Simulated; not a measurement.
# PtTm2Si4Ga6, r2SCAN: a self-consistent calculation at fixed positions

Program: an electronic-structure code (development build), plane waves with its own PAW datasets. The cell is a slab in vacuum. It was generated, and needn't be a real material.

## Input

Lengths are in Å, energies in eV and positions fractional. Keys for the starting density, mixing and convergence are left out.

```yaml
crystal:
  lattice:
    - [35.798596, 0.0, 0.0]
    - [0.489091, 4.303801, 0.0]
    - [0.0, 0.0, 10.804088]
  atoms:
    - { symbol: Pt, position: [0.752105, 0.862165, 0.092638] }
    - { symbol: Tm, position: [0.400107, 0.011529, 0.072954] }
    - { symbol: Tm, position: [0.102603, 0.704234, 0.094891] }
    - { symbol: Si, position: [0.45675, 0.505177, 0.128095] }
    - { symbol: Si, position: [0.046713, 0.222778, 0.033327] }
    - { symbol: Ga, position: [0.2694, 0.638684, 0.028024] }
    - { symbol: Ga, position: [0.240378, 0.076611, 0.156335] }
    - { symbol: Ga, position: [0.975385, 0.225318, 0.07275] }
    - { symbol: Ga, position: [0.531288, 0.480922, 0.081643] }
    - { symbol: Si, position: [0.858398, 0.374647, 0.134423] }
    - { symbol: Si, position: [0.652455, 0.448182, 0.009511] }
    - { symbol: Ga, position: [0.827712, 0.858545, 0.053919] }
    - { symbol: Ga, position: [0.682337, 0.92509, 0.1307] }
kpoints:
  mp_grid: { grid: [1, 4, 1], shift: [0.0, 0.5, 0.0] }
magnetization:
  spin_polarized: false
scf:
  occupations: { method: fermi_dirac }
  lower_state_search: standard
hamiltonian:
  pseudopotentials: { kind: paw }
  xc: r2scan
basis:
  ecutwfc: 500
```

## Result

- Free energy: -63657.5013 eV per cell, -4896.7309 eV per atom (its zero depends on the PAW datasets)
- Energy extrapolated to zero smearing: -63656.9571 eV per cell
- Valence electrons: 158
- k-points at the start of the run: 2
- Spin: not polarised

Electrons near each atom are the smooth valence density's integral over a sphere (radii in Å: Pt 1.40, Tm 1.40, Si 1.40, Ga 1.40). The spheres may overlap, only waves up to 11 Å⁻¹ are summed, and the values aren't ionic charges.

| Atom | Electrons |
|---|---|
| Pt 1 | 16.70 |
| Tm 2 | 20.76 |
| Tm 3 | 20.76 |
| Si 4 | 2.90 |
| Si 5 | 2.94 |
| Ga 6 | 11.66 |
| Ga 7 | 11.66 |
| Ga 8 | 11.57 |
| Ga 9 | 11.53 |
| Si 10 | 2.79 |
| Si 11 | 2.66 |
| Ga 12 | 11.79 |
| Ga 13 | 11.75 |

Long-wave Fourier components of the smooth valence density, as its integral over the cell times exp(-iG·r), in electrons:

| h k l | d, Å | Re | Im |
|---|---|---|---|
| 1 0 0 | 35.570 | 0.24 | -3.09 |
| 2 0 0 | 17.785 | -16.8 | 1.81 |
| 3 0 0 | 11.857 | 0.88 | -30.4 |
| 0 0 1 | 10.804 | 126 | -75.6 |
| 1 0 1 | 10.338 | -0.23 | -1.94 |
| 1 0 -1 | 10.338 | 1.41 | -2.41 |
| 2 0 1 | 9.234 | -13.8 | 15.2 |
| 2 0 -1 | 9.234 | -6.46 | -6.03 |
| 4 0 0 | 8.892 | 14.3 | -2.65 |
| 3 0 1 | 7.986 | -14.5 | -24.4 |
| 3 0 -1 | 7.986 | 17.2 | -27.9 |
| 5 0 0 | 7.114 | -4.14 | -13.7 |
| 4 0 1 | 6.866 | 14.2 | -14.2 |
| 4 0 -1 | 6.866 | 4.89 | 1.86 |

This state isn't known to be the ground state.
